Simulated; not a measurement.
# Co4As4, a composed functional: a self-consistent calculation at fixed positions

Program: an electronic-structure code (development build), plane waves with its own PAW datasets. The cell matches entry 9008927 of the Crystallography Open Database, at 1.021 times its volume per atom.

## Input

Lengths are in Å, energies in eV and positions fractional. Keys for the starting density, mixing and convergence are left out.

```yaml
crystal:
  lattice:
    - [5.909083, 0.0, 0.0]
    - [0.0, 5.328142, 0.0]
    - [0.0, 0.0, 3.481617]
  atoms:
    - { symbol: Co, position: [0.25, 0.0, 0.25] }
    - { symbol: Co, position: [0.75, 0.0, 0.75] }
    - { symbol: Co, position: [0.75, 0.5, 0.75] }
    - { symbol: Co, position: [0.25, 0.5, 0.25] }
    - { symbol: As, position: [0.6, 0.25, 0.25] }
    - { symbol: As, position: [0.4, 0.75, 0.75] }
    - { symbol: As, position: [0.1, 0.25, 0.75] }
    - { symbol: As, position: [0.9, 0.75, 0.25] }
kpoints:
  mp_grid: { grid: [2, 2, 3], shift: [0, 0, 0] }
magnetization:
  spin_polarized: false
scf:
  occupations: { method: fermi_dirac }
hamiltonian:
  pseudopotentials: { kind: paw }
  xc:
    exchange: hjs_pbesol
    correlation: pbesol
    exx: { coeff: 0.278, omega: 0.151 }
basis:
  ecutwfc: 420
```

## Result

The hybrid ran on the mesh above. Its free energy and density were then corrected to a 3×4×5 mesh, by adding the change that a PBEsol run showed between the two meshes.

- Free energy: -39717.4644 eV per cell, -4964.6831 eV per atom (its zero depends on the PAW datasets)
- Valence electrons: 128
- k-points at the start of the run: 8
- Spin: not polarised

Electrons near each atom are the smooth valence density's integral over a sphere (radii in Å: Co 1.39, As 1.40). The spheres may overlap, only waves up to 11 Å⁻¹ are summed, and the values aren't ionic charges.

| Atom | Electrons |
|---|---|
| Co 1 | 17.20 |
| Co 2 | 17.20 |
| Co 3 | 17.20 |
| Co 4 | 17.20 |
| As 5 | 14.37 |
| As 6 | 14.37 |
| As 7 | 14.37 |
| As 8 | 14.37 |

Long-wave Fourier components of the smooth valence density, as the integral over the cell of the density times exp(-iG·r), in electrons:

| h k l | d, Å | Re | Im |
|---|---|---|---|
| 1 0 1 | 3.000 | -27.1 | 0.00 |
| 1 0 -1 | 3.000 | 27.1 | 0.00 |
| 2 0 0 | 2.954 | -38.0 | 0.00 |
| 0 2 0 | 2.664 | 10.6 | 0.00 |
| 1 1 1 | 2.614 | 29.3 | 0.00 |
| 1 1 -1 | 2.614 | -29.3 | 0.00 |
| 1 -1 1 | 2.614 | -29.3 | 0.00 |
| 1 -1 -1 | 2.614 | 29.3 | 0.00 |
| 2 1 0 | 2.584 | -34.2 | 0.00 |
| 2 -1 0 | 2.584 | 34.2 | 0.00 |
| 1 2 1 | 1.992 | -54.8 | 0.00 |
| 1 2 -1 | 1.992 | 54.8 | 0.00 |
| 1 -2 1 | 1.992 | -54.8 | 0.00 |
| 1 -2 -1 | 1.992 | 54.8 | 0.00 |

This state isn't known to be the ground state. Spin polarisation was switched off, and a magnetic state may lie much lower.
